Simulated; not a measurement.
# DyCl2, PBE +U with spin-orbit coupling: a self-consistent calculation at fixed positions

Program: an electronic-structure code (development build), plane waves with its own PAW datasets. The cell is a known structure type with other elements put in, at an estimated volume. It was generated, and needn't be a real material.

## Input

Lengths are in Å, energies in eV and positions fractional. Keys for the starting density, mixing and convergence are left out.

```yaml
crystal:
  lattice:
    - [0.0, 3.30708772, 3.30708772]
    - [3.30708772, 0.0, 3.30708772]
    - [3.30708772, 3.30708772, 0.0]
  atoms:
    - { symbol: Dy, position: [0.0, 0.0, 0.0] }
    - { symbol: Cl, position: [0.25, 0.25, 0.25] }
    - { symbol: Cl, position: [0.75, 0.75, 0.75] }
kpoints:
  mp_grid: { grid: [5, 5, 5], shift: [0.0, 0.0, 0.0] }
magnetization:
  noncollinear: true
  spin_orbit: true
scf:
  occupations: { method: fermi_dirac, width: 0.0266 }
hamiltonian:
  pseudopotentials: { kind: paw_fr }
  xc: pbe
  hubbard:
    projectors: all-electron-ortho-atomic
    sites: [{ species: Dy, l: f, u_eff: 2.35 }]
basis:
  ecutwfc: 420
```

## Result

- Free energy: -12779.8512 eV per cell, -4259.9504 eV per atom (its zero depends on the PAW datasets)
- Energy extrapolated to zero smearing: -12779.8512 eV per cell
- Valence electrons: 34
- k-points at the start of the run: 10
- Spin: spinor wavefunctions, with every site's spin moment under 0.01 μB

Electrons near each atom are the smooth valence density's integral over a sphere (radii in Å: Dy 1.40, Cl 1.28). The spheres may overlap, only waves up to 11 Å⁻¹ are summed, and the values aren't ionic charges.

| Atom | Electrons |
|---|---|
| Dy 1 | 17.93 |
| Cl 2 | 6.31 |
| Cl 3 | 6.31 |

Eigenvalues of the Hubbard occupation matrices (spin and orbital together):

- Dy 1 4f: 0.00 0.00 0.01 0.01 0.99 0.99 0.99 0.99 1.00 1.00 1.00 1.00 1.00 1.00

Long-wave Fourier components of the smooth valence density, as the integral over the cell of the density times exp(-iG·r), in electrons:

| h k l | d, Å | Re | Im |
|---|---|---|---|
| 0 1 0 | 3.819 | 14.7 | 0.00 |
| 1 0 0 | 3.819 | 14.7 | 0.00 |
| 1 1 1 | 3.819 | 14.7 | 0.00 |
| 0 0 1 | 3.819 | 14.7 | 0.00 |
| 0 1 1 | 3.307 | 5.56 | 0.00 |
| 1 0 1 | 3.307 | 5.56 | 0.00 |
| 1 1 0 | 3.307 | 5.56 | 0.00 |
| 0 1 -1 | 2.338 | 14.9 | 0.00 |
| 1 0 -1 | 2.338 | 14.9 | 0.00 |
| 1 1 2 | 2.338 | 14.9 | 0.00 |
| 1 2 1 | 2.338 | 14.9 | 0.00 |
| 1 -1 0 | 2.338 | 14.9 | 0.00 |
| 2 1 1 | 2.338 | 14.9 | 0.00 |
| 1 2 2 | 1.994 | 8.78 | 0.00 |

A later search on this cell and these settings reached a lower state, so the state above isn't the ground state. An open f shell has many self-consistent states, and a run often ends in a higher one.
